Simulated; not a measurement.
# EuCl2, r2SCAN: a self-consistent calculation at fixed positions

Program: an electronic-structure code (development build), plane waves with its own PAW datasets. The cell is a known structure type with other elements put in, at an estimated volume. It was generated, and needn't be a real material.

## Input

Lengths are in Å, energies in eV and positions fractional. Keys for the starting density, mixing and convergence are left out.

```yaml
crystal:
  lattice:
    - [0.0, 3.43448853, 3.43448853]
    - [3.43448853, 0.0, 3.43448853]
    - [3.43448853, 3.43448853, 0.0]
  atoms:
    - { symbol: Eu, position: [0.0, 0.0, 0.0], spin: 7.0 }
    - { symbol: Cl, position: [0.25, 0.25, 0.25] }
    - { symbol: Cl, position: [0.75, 0.75, 0.75] }
kpoints:
  mp_grid: { grid: [5, 5, 5], shift: [0.0, 0.0, 0.0] }
magnetization:
  spin_polarized: true
scf:
  occupations: { method: fermi_dirac }
hamiltonian:
  pseudopotentials: { kind: paw }
  xc: r2scan
basis:
  ecutwfc: 500
```

## Result

- Free energy: -10955.4856 eV per cell, -3651.8285 eV per atom (its zero depends on the PAW datasets)
- Energy extrapolated to zero smearing: -10955.4853 eV per cell
- Valence electrons: 31
- k-points at the start of the run: 10
- Spin: collinear
- Total spin moment of the cell: about 7.0 μB

Electrons near each atom are the smooth valence density's integral over a sphere (radii in Å: Eu 1.40, Cl 1.28). The spheres may overlap, only waves up to 11 Å⁻¹ are summed, and the values aren't ionic charges. The spin moments are the program's own, from other spheres that don't overlap.

| Atom | Electrons | Spin moment, μB |
|---|---|---|
| Eu 1 | 14.79 | 6.90 |
| Cl 2 | 6.29 | -0.02 |
| Cl 3 | 6.29 | -0.02 |

Long-wave Fourier components of the smooth valence density, as the integral over the cell of the density times exp(-iG·r), in electrons:

| h k l | d, Å | Re | Im |
|---|---|---|---|
| 0 0 1 | 3.966 | 11.9 | 0.00 |
| 0 1 0 | 3.966 | 11.9 | 0.00 |
| 1 0 0 | 3.966 | 11.9 | 0.00 |
| 1 1 1 | 3.966 | 11.9 | 0.00 |
| 0 1 1 | 3.434 | 2.45 | 0.00 |
| 1 0 1 | 3.434 | 2.45 | 0.00 |
| 1 1 0 | 3.434 | 2.45 | 0.00 |
| 0 1 -1 | 2.429 | 12.8 | 0.00 |
| 1 0 -1 | 2.429 | 12.8 | 0.00 |
| 1 1 2 | 2.429 | 12.8 | 0.00 |
| 1 2 1 | 2.429 | 12.8 | 0.00 |
| 1 -1 0 | 2.429 | 12.8 | 0.00 |
| 2 1 1 | 2.429 | 12.8 | 0.00 |
| 0 1 2 | 2.071 | 6.44 | 0.00 |

This state isn't known to be the ground state.
